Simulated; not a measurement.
# Al2O2Cl2Ca2H2I2, a composed functional: a self-consistent calculation at fixed positions

Program: an electronic-structure code (development build), plane waves with its own PAW datasets. The cell is a stack of two films. It was generated, and needn't be a real material.

## Input

Lengths are in Å, energies in eV and positions fractional. Keys for the starting density, mixing and convergence are left out.

```yaml
crystal:
  lattice:
    - [3.659715, 0.00795, -0.087093]
    - [0.025569, 12.412304, -0.061712]
    - [-0.135028, -0.02975, 6.024173]
  atoms:
    - { symbol: Al, position: [0.691546, 0.562315, 0.198115] }
    - { symbol: Al, position: [0.177114, 0.002587, 0.161711] }
    - { symbol: O, position: [0.215193, 0.502186, 0.172508] }
    - { symbol: O, position: [0.676685, 0.063799, 0.192526] }
    - { symbol: Cl, position: [0.171906, 0.672518, 0.284005] }
    - { symbol: Cl, position: [0.724666, 0.898705, 0.05525] }
    - { symbol: Ca, position: [0.563297, 0.416857, 0.775286] }
    - { symbol: Ca, position: [0.090277, 0.097193, 0.493116] }
    - { symbol: H, position: [0.094357, 0.261018, 0.79799] }
    - { symbol: H, position: [0.599853, 0.256669, 0.501545] }
    - { symbol: I, position: [0.572935, 0.923663, 0.774044] }
    - { symbol: I, position: [0.104814, 0.581467, 0.511542] }
kpoints:
  mp_grid: { grid: [5, 2, 3], shift: [0.5, 0.0, 0.5] }
magnetization:
  spin_polarized: false
scf:
  occupations: { method: fermi_dirac }
  lower_state_search: "off"
hamiltonian:
  pseudopotentials: { kind: paw }
  xc: { exchange: { b88: 0.33, slater: 0.67 }, correlation: pbe }
basis:
  ecutwfc: 420
```

## Result

- Free energy: -22533.7755 eV per cell, -1877.8146 eV per atom (its zero depends on the PAW datasets)
- Energy extrapolated to zero smearing: -22533.7140 eV per cell
- Valence electrons: 88
- k-points at the start of the run: 16
- Spin: not polarised

Electrons near each atom are the smooth valence density's integral over a sphere (radii in Å: Al 1.40, O 0.95, Cl 1.28, Ca 1.40, H 0.66, I 1.40). The spheres may overlap, only waves up to 11 Å⁻¹ are summed, and the values aren't ionic charges.

| Atom | Electrons |
|---|---|
| Al 1 | 2.83 |
| Al 2 | 2.73 |
| O 3 | 5.66 |
| O 4 | 5.63 |
| Cl 5 | 7.20 |
| Cl 6 | 7.32 |
| Ca 7 | 8.35 |
| Ca 8 | 8.56 |
| H 9 | 0.52 |
| H 10 | 0.53 |
| I 11 | 16.01 |
| I 12 | 16.15 |

Long-wave Fourier components of the smooth valence density, as its integral over the cell times exp(-iG·r), in electrons:

| h k l | d, Å | Re | Im |
|---|---|---|---|
| 0 1 0 | 12.412 | 1.67 | 11.9 |
| 0 2 0 | 6.206 | 32.4 | -5.91 |
| 0 0 1 | 6.019 | -9.54 | 2.73 |
| 0 1 -1 | 5.437 | 8.65 | -5.25 |
| 0 1 1 | 5.395 | 13.0 | 5.61 |
| 0 2 -1 | 4.342 | 22.8 | 21.2 |
| 0 2 1 | 4.300 | -23.0 | 25.8 |
| 0 3 0 | 4.137 | 0.35 | 13.7 |
| 1 0 0 | 3.657 | -1.34 | -2.91 |
| 1 1 0 | 3.511 | -8.78 | 19.7 |
| 1 -1 0 | 3.504 | -14.0 | 16.3 |
| 0 3 -1 | 3.425 | 7.84 | -3.00 |
| 0 3 1 | 3.394 | -10.5 | -2.30 |
| 1 0 -1 | 3.191 | -7.75 | 27.8 |

This state isn't known to be the ground state.
